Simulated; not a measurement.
# KScS2, a composed functional: a self-consistent calculation at fixed positions

Program: an electronic-structure code (development build), plane waves with its own PAW datasets. The cell matches entry 2020007 of the Crystallography Open Database, at 0.971 times its volume per atom.

## Input

Lengths are in Å, energies in eV and positions fractional. Keys for the starting density, mixing and convergence are left out.

```yaml
crystal:
  lattice:
    - [3.773221, 0.0, 0.0]
    - [-1.886611, 3.267709, 0.0]
    - [0.0, -2.178469, 7.168655]
  atoms:
    - { symbol: K, position: [0.0, 0.0, 0.0] }
    - { symbol: Sc, position: [0.5, 0.0, 0.5] }
    - { symbol: S, position: [0.23113, 0.46226, 0.69339] }
    - { symbol: S, position: [0.76887, 0.53774, 0.30661] }
kpoints:
  mp_grid: { grid: [6, 6, 3], shift: [0.0, 0.5, 0.0] }
magnetization:
  spin_polarized: false
scf:
  occupations: { method: fermi_dirac }
  lower_state_search: "off"
hamiltonian:
  pseudopotentials: { kind: paw }
  xc: { exchange: r2scan, correlation: pbe }
basis:
  ecutwfc: 500
```

## Result

- Free energy: -5503.3141 eV per cell, -1375.8285 eV per atom (its zero depends on the PAW datasets)
- Energy extrapolated to zero smearing: -5503.3141 eV per cell
- Valence electrons: 32
- k-points at the start of the run: 33
- Spin: not polarised

Electrons near each atom are the smooth valence density's integral over a sphere (radii in Å: K 1.40, Sc 1.40, S 1.32). The spheres may overlap, only waves up to 11 Å⁻¹ are summed, and the values aren't ionic charges.

| Atom | Electrons |
|---|---|
| K 1 | 7.89 |
| Sc 2 | 9.50 |
| S 3 | 5.49 |
| S 4 | 5.49 |

Long-wave Fourier components of the smooth valence density, as its integral over the cell times exp(-iG·r), in electrons:

| h k l | d, Å | Re | Im |
|---|---|---|---|
| 0 0 1 | 7.169 | -5.51 | 0.00 |
| 0 0 2 | 3.584 | 7.55 | 0.00 |
| 1 0 0 | 3.231 | -0.46 | 0.00 |
| 1 -1 0 | 3.231 | -0.46 | 0.00 |
| 0 1 -1 | 3.231 | -0.46 | 0.00 |
| 0 1 0 | 3.127 | 6.05 | 0.00 |
| 1 0 -1 | 3.127 | 6.05 | 0.00 |
| 1 -1 1 | 3.127 | 6.05 | 0.00 |
| 0 1 -2 | 2.792 | 14.8 | 0.00 |
| 1 0 1 | 2.792 | 14.8 | 0.00 |
| 1 -1 -1 | 2.792 | 14.8 | 0.00 |
| 0 1 1 | 2.602 | 1.13 | 0.00 |
| 1 0 -2 | 2.602 | 1.13 | 0.00 |
| 1 -1 2 | 2.602 | 1.13 | 0.00 |

This state isn't known to be the ground state.
